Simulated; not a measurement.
# F6PdZn, B3LYP: a self-consistent calculation at fixed positions

Program: an electronic-structure code (development build), plane waves with its own PAW datasets. The cell matches entry 1537400 of the Crystallography Open Database, at 1.000 times its volume per atom.

## Input

Lengths are in Å, energies in eV and positions fractional. Keys for the starting density, mixing and convergence are left out.

```yaml
crystal:
  lattice:
    - [2.47455, 4.286041, 0.0]
    - [-2.47455, 4.286041, 0.0]
    - [0.0, -2.857361, 4.562501]
  atoms:
    - { symbol: F, position: [0.244, 0.624, 0.775] }
    - { symbol: F, position: [0.907, 0.244, 0.775] }
    - { symbol: F, position: [0.624, 0.907, 0.775] }
    - { symbol: F, position: [0.756, 0.376, 0.225] }
    - { symbol: F, position: [0.093, 0.756, 0.225] }
    - { symbol: F, position: [0.376, 0.093, 0.225] }
    - { symbol: Pd, position: [0.0, 0.0, 0.0] }
    - { symbol: Zn, position: [0.5, 0.5, 0.5] }
kpoints:
  mp_grid: { grid: [3, 3, 2], shift: [0, 0, 0] }
magnetization:
  spin_polarized: false
scf:
  occupations: { method: fermi_dirac }
hamiltonian:
  pseudopotentials: { kind: paw }
  xc: b3lyp
basis:
  ecutwfc: 420
```

## Result

The hybrid ran on the mesh above. Its free energy and density were then corrected to a 5×5×4 mesh, by adding the change that a BLYP run showed between the two meshes.

- Free energy: -15174.3624 eV per cell, -1896.7953 eV per atom (its zero depends on the PAW datasets)
- Valence electrons: 72
- k-points at the start of the run: 10
- Spin: not polarised

Electrons near each atom are the smooth valence density's integral over a sphere (radii in Å: F 0.96, Pd 1.40, Zn 1.40). The spheres may overlap, only waves up to 11 Å⁻¹ are summed, and the values aren't ionic charges.

| Atom | Electrons |
|---|---|
| F 1 | 6.78 |
| F 2 | 6.78 |
| F 3 | 6.78 |
| F 4 | 6.78 |
| F 5 | 6.78 |
| F 6 | 6.78 |
| Pd 7 | 18.78 |
| Zn 8 | 11.24 |

Long-wave Fourier components of the smooth valence density, as its integral over the cell times exp(-iG·r), in electrons:

| h k l | d, Å | Re | Im |
|---|---|---|---|
| 0 0 1 | 4.562 | 10.4 | 0.00 |
| 1 0 0 | 4.090 | 6.05 | 0.00 |
| 1 1 -1 | 4.090 | 6.05 | 0.00 |
| 0 1 0 | 4.090 | 6.05 | 0.00 |
| 1 0 -1 | 3.632 | 25.0 | 0.00 |
| 0 1 -1 | 3.632 | 25.0 | 0.00 |
| 1 1 0 | 3.632 | 25.0 | 0.00 |
| 1 1 -2 | 2.674 | 15.8 | 0.00 |
| 1 0 1 | 2.674 | 15.8 | 0.00 |
| 0 1 1 | 2.674 | 15.8 | 0.00 |
| 2 1 -1 | 2.474 | 3.03 | 0.00 |
| 1 2 -1 | 2.474 | 3.03 | 0.00 |
| 1 -1 0 | 2.474 | 3.03 | 0.00 |
| 1 0 -2 | 2.307 | 0.91 | 0.00 |

This state isn't known to be the ground state.
